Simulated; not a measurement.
# S4Nb2Na2, r2SCAN: a self-consistent calculation at fixed positions

Program: an electronic-structure code (development build), plane waves with its own PAW datasets. The cell is strained, with displaced atoms. It was generated, and needn't be a real material.

## Input

Lengths are in Å, energies in eV and positions fractional. Keys for the starting density, mixing and convergence are left out.

```yaml
crystal:
  lattice:
    - [1.723618, 3.017764, -0.020014]
    - [-1.724831, 3.018465, 0.023571]
    - [-0.188016, 0.008859, 14.840558]
  atoms:
    - { symbol: S, position: [0.360347, 0.253397, 0.134074] }
    - { symbol: S, position: [0.672044, 0.740626, 0.623407] }
    - { symbol: S, position: [0.359028, 0.334567, 0.356541] }
    - { symbol: S, position: [0.619488, 0.672684, 0.862043] }
    - { symbol: Nb, position: [0.987153, 0.935395, 0.260046] }
    - { symbol: Nb, position: [0.967051, 0.974832, 0.739174] }
    - { symbol: Na, position: [0.995073, 0.032308, 0.992255] }
    - { symbol: Na, position: [0.036015, 0.06938, 0.505987] }
kpoints:
  mp_grid: { grid: [6, 6, 2], shift: [0.0, 0.0, 0.0] }
magnetization:
  spin_polarized: false
scf:
  occupations: { method: fermi_dirac }
  lower_state_search: "off"
hamiltonian:
  pseudopotentials: { kind: paw }
  xc: r2scan
basis:
  ecutwfc: 500
```

## Result

- Free energy: -15736.7576 eV per cell, -1967.0947 eV per atom (its zero depends on the PAW datasets)
- Energy extrapolated to zero smearing: -15736.7429 eV per cell
- Valence electrons: 68
- k-points at the start of the run: 40
- Spin: not polarised

Electrons near each atom are the smooth valence density's integral over a sphere (radii in Å: S 1.32, Nb 1.40, Na 1.40). The spheres may overlap, only waves up to 11 Å⁻¹ are summed, and the values aren't ionic charges.

| Atom | Electrons |
|---|---|
| S 1 | 5.31 |
| S 2 | 5.50 |
| S 3 | 5.62 |
| S 4 | 5.35 |
| Nb 5 | 11.28 |
| Nb 6 | 11.10 |
| Na 7 | 8.33 |
| Na 8 | 8.39 |

Long-wave Fourier components of the smooth valence density, as the integral over the cell of the density times exp(-iG·r), in electrons:

| h k l | d, Å | Re | Im |
|---|---|---|---|
| 0 0 1 | 14.837 | -1.76 | 0.34 |
| 0 0 2 | 7.418 | -8.66 | -0.13 |
| 0 0 3 | 4.946 | 3.40 | 3.12 |
| 0 0 4 | 3.709 | 16.2 | -1.65 |
| 1 1 0 | 3.018 | 18.1 | 0.60 |
| 0 1 0 | 2.994 | 22.5 | -0.44 |
| 1 0 0 | 2.993 | 19.8 | 0.66 |
| 0 0 5 | 2.967 | -4.16 | 3.44 |
| 1 1 1 | 2.958 | 7.84 | 2.37 |
| 1 1 -1 | 2.957 | -5.94 | 0.68 |
| 0 1 1 | 2.948 | -5.62 | 1.57 |
| 1 0 -1 | 2.946 | 5.52 | 0.35 |
| 0 1 -1 | 2.922 | 5.03 | -0.49 |
| 1 0 1 | 2.922 | -7.65 | 1.66 |

This state isn't known to be the ground state.
